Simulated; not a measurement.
# Cu2O4Cs2, PBE +U: a self-consistent calculation at fixed positions

Program: an electronic-structure code (development build), plane waves with its own PAW datasets. The cell matches entry 1527507 of the Crystallography Open Database, at 1.018 times its volume per atom.

## Input

Lengths are in Å, energies in eV and positions fractional. Keys for the starting density, mixing and convergence are left out.

```yaml
crystal:
  lattice:
    - [2.62575719, 6.13179697, 0.0]
    - [2.62575719, -6.13179697, 0.0]
    - [0.0, 0.0, -5.4627822]
  atoms:
    - { symbol: Cu, position: [0.0, 0.0, 0.75] }
    - { symbol: Cu, position: [0.0, 0.0, 0.25] }
    - { symbol: O, position: [0.103, 0.897, 0.0] }
    - { symbol: O, position: [0.897, 0.103, 0.5] }
    - { symbol: O, position: [0.897, 0.103, 0.0] }
    - { symbol: O, position: [0.103, 0.897, 0.5] }
    - { symbol: Cs, position: [0.319, 0.681, 0.75] }
    - { symbol: Cs, position: [0.681, 0.319, 0.25] }
kpoints:
  mp_grid: { grid: [4, 4, 4], shift: [0.5, 0.5, 0.0] }
magnetization:
  spin_polarized: true
scf:
  occupations: { method: fermi_dirac }
hamiltonian:
  pseudopotentials: { kind: paw }
  xc: pbe
  hubbard:
    projectors: all-electron-ortho-atomic
    sites: [{ species: Cu, l: d, u_eff: 2.93 }]
basis:
  ecutwfc: 420
```

## Result

- Free energy: -26858.0971 eV per cell, -3357.2621 eV per atom (its zero depends on the PAW datasets)
- Energy extrapolated to zero smearing: -26858.0950 eV per cell
- Valence electrons: 80
- k-points at the start of the run: 18
- Spin: collinear, with every site's spin moment under 0.01 μB

Electrons near each atom are the smooth valence density's integral over a sphere (radii in Å: Cu 1.40, O 0.95, Cs 1.40). The spheres may overlap, only waves up to 11 Å⁻¹ are summed, and the values aren't ionic charges.

| Atom | Electrons |
|---|---|
| Cu 1 | 19.67 |
| Cu 2 | 19.67 |
| O 3 | 5.59 |
| O 4 | 5.59 |
| O 5 | 5.59 |
| O 6 | 5.59 |
| Cs 7 | 6.71 |
| Cs 8 | 6.71 |

Long-wave Fourier components of the smooth valence density, as its integral over the cell times exp(-iG·r), in electrons:

| h k l | d, Å | Re | Im |
|---|---|---|---|
| 1 -1 0 | 6.132 | 32.6 | 0.00 |
| 0 1 0 | 4.827 | 46.3 | 0.00 |
| 1 0 0 | 4.827 | 46.3 | 0.00 |
| 1 -1 1 | 4.079 | -7.39 | 0.00 |
| 1 -1 -1 | 4.079 | 7.39 | 0.00 |
| 0 1 1 | 3.617 | -7.55 | 0.00 |
| 0 1 -1 | 3.617 | 7.55 | 0.00 |
| 1 0 1 | 3.617 | 7.55 | 0.00 |
| 1 0 -1 | 3.617 | -7.55 | 0.00 |
| 1 -2 0 | 3.226 | 29.4 | 0.00 |
| 2 -1 0 | 3.226 | 29.4 | 0.00 |
| 2 -2 0 | 3.066 | 12.3 | 0.00 |
| 1 -2 1 | 2.778 | -1.35 | 0.00 |
| 1 -2 -1 | 2.778 | 1.35 | 0.00 |

This state isn't known to be the ground state.
